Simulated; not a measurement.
# S8Ho4Cu4, PBE: a self-consistent calculation at fixed positions

Program: an electronic-structure code (development build), plane waves with its own PAW datasets. The cell matches entry 7221517 of the Crystallography Open Database, at 1.002 times its volume per atom.

## Input

Lengths are in Å, energies in eV and positions fractional. Keys for the starting density, mixing and convergence are left out.

```yaml
crystal:
  lattice:
    - [13.374917, 0.0, 0.0]
    - [0.0, 3.967793, 0.0]
    - [0.0, 0.0, 6.269849]
  atoms:
    - { symbol: S, position: [0.4617, 0.25, 0.76] }
    - { symbol: S, position: [0.0383, 0.75, 0.26] }
    - { symbol: S, position: [0.9617, 0.25, 0.74] }
    - { symbol: S, position: [0.5383, 0.75, 0.24] }
    - { symbol: Ho, position: [0.13474, 0.25, 0.49299] }
    - { symbol: Ho, position: [0.36526, 0.75, 0.99299] }
    - { symbol: Ho, position: [0.63474, 0.25, 0.00701] }
    - { symbol: Ho, position: [0.86526, 0.75, 0.50701] }
    - { symbol: Cu, position: [0.4469, 0.25, 0.389] }
    - { symbol: Cu, position: [0.0531, 0.75, 0.889] }
    - { symbol: Cu, position: [0.9469, 0.25, 0.111] }
    - { symbol: Cu, position: [0.5531, 0.75, 0.611] }
    - { symbol: S, position: [0.2931, 0.25, 0.2313] }
    - { symbol: S, position: [0.2069, 0.75, 0.7313] }
    - { symbol: S, position: [0.7931, 0.25, 0.2687] }
    - { symbol: S, position: [0.7069, 0.75, 0.7687] }
kpoints:
  mp_grid: { grid: [2, 5, 3], shift: [0.0, 0.0, 0.0] }
magnetization:
  spin_polarized: false
scf:
  occupations: { method: fermi_dirac }
  lower_state_search: "off"
hamiltonian:
  pseudopotentials: { kind: paw }
  xc: pbe
basis:
  ecutwfc: 420
```

## Result

- Free energy: -79005.2054 eV per cell, -4937.8253 eV per atom (its zero depends on the PAW datasets)
- Energy extrapolated to zero smearing: -79003.8503 eV per cell
- Valence electrons: 208
- k-points at the start of the run: 12
- Spin: not polarised

Electrons near each atom are the smooth valence density's integral over a sphere (radii in Å: S 1.32, Ho 1.40, Cu 1.40). The spheres may overlap, only waves up to 11 Å⁻¹ are summed, and the values aren't ionic charges.

| Atom | Electrons |
|---|---|
| S 1 | 5.44 |
| S 2 | 5.44 |
| S 3 | 5.44 |
| S 4 | 5.44 |
| Ho 5 | 18.96 |
| Ho 6 | 18.96 |
| Ho 7 | 18.96 |
| Ho 8 | 18.96 |
| Cu 9 | 18.53 |
| Cu 10 | 18.53 |
| Cu 11 | 18.53 |
| Cu 12 | 18.53 |
| S 13 | 5.44 |
| S 14 | 5.44 |
| S 15 | 5.44 |
| S 16 | 5.44 |

Long-wave Fourier components of the smooth valence density, as the integral over the cell of the density times exp(-iG·r), in electrons:

| h k l | d, Å | Re | Im |
|---|---|---|---|
| 2 0 0 | 6.688 | 47.2 | 0.00 |
| 1 0 1 | 5.677 | 0.93 | 0.00 |
| 1 0 -1 | 5.677 | 0.93 | 0.00 |
| 2 0 1 | 4.574 | 24.7 | 0.00 |
| 2 0 -1 | 4.574 | -24.7 | 0.00 |
| 3 0 1 | 3.633 | 76.3 | 0.00 |
| 3 0 -1 | 3.633 | 76.3 | 0.00 |
| 2 1 0 | 3.412 | -7.66 | 0.00 |
| 2 -1 0 | 3.412 | 7.66 | 0.00 |
| 0 1 1 | 3.353 | -41.6 | 0.00 |
| 0 1 -1 | 3.353 | 41.6 | 0.00 |
| 4 0 0 | 3.344 | -29.1 | 0.00 |
| 1 1 1 | 3.252 | 56.1 | 0.00 |
| 1 1 -1 | 3.252 | 56.1 | 0.00 |

This state isn't known to be the ground state. Spin polarisation was switched off, and a magnetic state may lie much lower.
